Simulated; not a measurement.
# Pr3Ga3Mg3, r2SCAN: a self-consistent calculation at fixed positions

Program: an electronic-structure code (development build), plane waves with its own PAW datasets. The cell is strained, with displaced atoms. It was generated, and needn't be a real material.

## Input

Lengths are in Å, energies in eV and positions fractional. Keys for the starting density, mixing and convergence are left out.

```yaml
crystal:
  lattice:
    - [3.731554, 6.515104, 0.011311]
    - [-3.797349, 6.55309, -0.065118]
    - [0.046303, -0.01882, 4.541328]
  atoms:
    - { symbol: Pr, position: [0.411916, 0.57318, 0.00421], spin: 2.0 }
    - { symbol: Pr, position: [0.59529, 0.990094, 0.978732], spin: -2.0 }
    - { symbol: Pr, position: [0.9481, 0.424208, 0.979761], spin: 2.0 }
    - { symbol: Ga, position: [0.962528, 0.007329, 0.007158] }
    - { symbol: Ga, position: [0.354981, 0.317622, 0.510943] }
    - { symbol: Ga, position: [0.637132, 0.697481, 0.510595] }
    - { symbol: Mg, position: [0.730346, 0.277044, 0.512635] }
    - { symbol: Mg, position: [0.285446, 0.968549, 0.501109] }
    - { symbol: Mg, position: [0.038934, 0.707229, 0.486983] }
kpoints:
  mp_grid: { grid: [3, 3, 4], shift: [0.0, 0.0, 0.5] }
magnetization:
  spin_polarized: true
scf:
  occupations: { method: fermi_dirac, width: 0.0562 }
hamiltonian:
  pseudopotentials: { kind: paw }
  xc: r2scan
basis:
  ecutwfc: 500
```

## Result

- Free energy: -37999.4732 eV per cell, -4222.1637 eV per atom (its zero depends on the PAW datasets)
- Energy extrapolated to zero smearing: -37999.4397 eV per cell
- Valence electrons: 108
- k-points at the start of the run: 18
- Spin: collinear
- Total spin moment of the cell: about 2.3 μB

Electrons near each atom are the smooth valence density's integral over a sphere (radii in Å: Pr 1.40, Ga 1.40, Mg 1.40). The spheres may overlap, only waves up to 11 Å⁻¹ are summed, and the values aren't ionic charges. The spin moments are the program's own, from other spheres that don't overlap.

| Atom | Electrons | Spin moment, μB |
|---|---|---|
| Pr 1 | 10.44 | 2.19 |
| Pr 2 | 10.46 | -2.16 |
| Pr 3 | 10.41 | 2.28 |
| Ga 4 | 12.00 | -0.04 |
| Ga 5 | 12.10 | -0.03 |
| Ga 6 | 12.24 | -0.02 |
| Mg 7 | 8.99 | 0.01 |
| Mg 8 | 8.98 | 0.00 |
| Mg 9 | 8.92 | 0.00 |

Long-wave Fourier components of the smooth valence density, as its integral over the cell times exp(-iG·r), in electrons:

| h k l | d, Å | Re | Im |
|---|---|---|---|
| 0 1 0 | 6.551 | -0.28 | 1.96 |
| 1 1 0 | 6.534 | 2.75 | 0.88 |
| 1 0 0 | 6.495 | -5.61 | 4.14 |
| 0 0 1 | 4.540 | -10.1 | 3.09 |
| 1 2 0 | 3.787 | 11.4 | -4.48 |
| 0 1 -1 | 3.770 | 6.11 | -1.30 |
| 1 -1 0 | 3.764 | 5.77 | -0.04 |
| 2 1 0 | 3.754 | 17.3 | 3.91 |
| 1 0 1 | 3.745 | 11.1 | 5.21 |
| 1 1 -1 | 3.743 | 7.64 | 3.44 |
| 1 1 1 | 3.715 | 9.54 | -0.90 |
| 1 0 -1 | 3.698 | 14.1 | 8.76 |
| 0 1 1 | 3.694 | 9.34 | -2.36 |
| 0 2 0 | 3.276 | 2.79 | 2.87 |

This state isn't known to be the ground state. An open f shell has many self-consistent states, and a run often ends in a higher one.
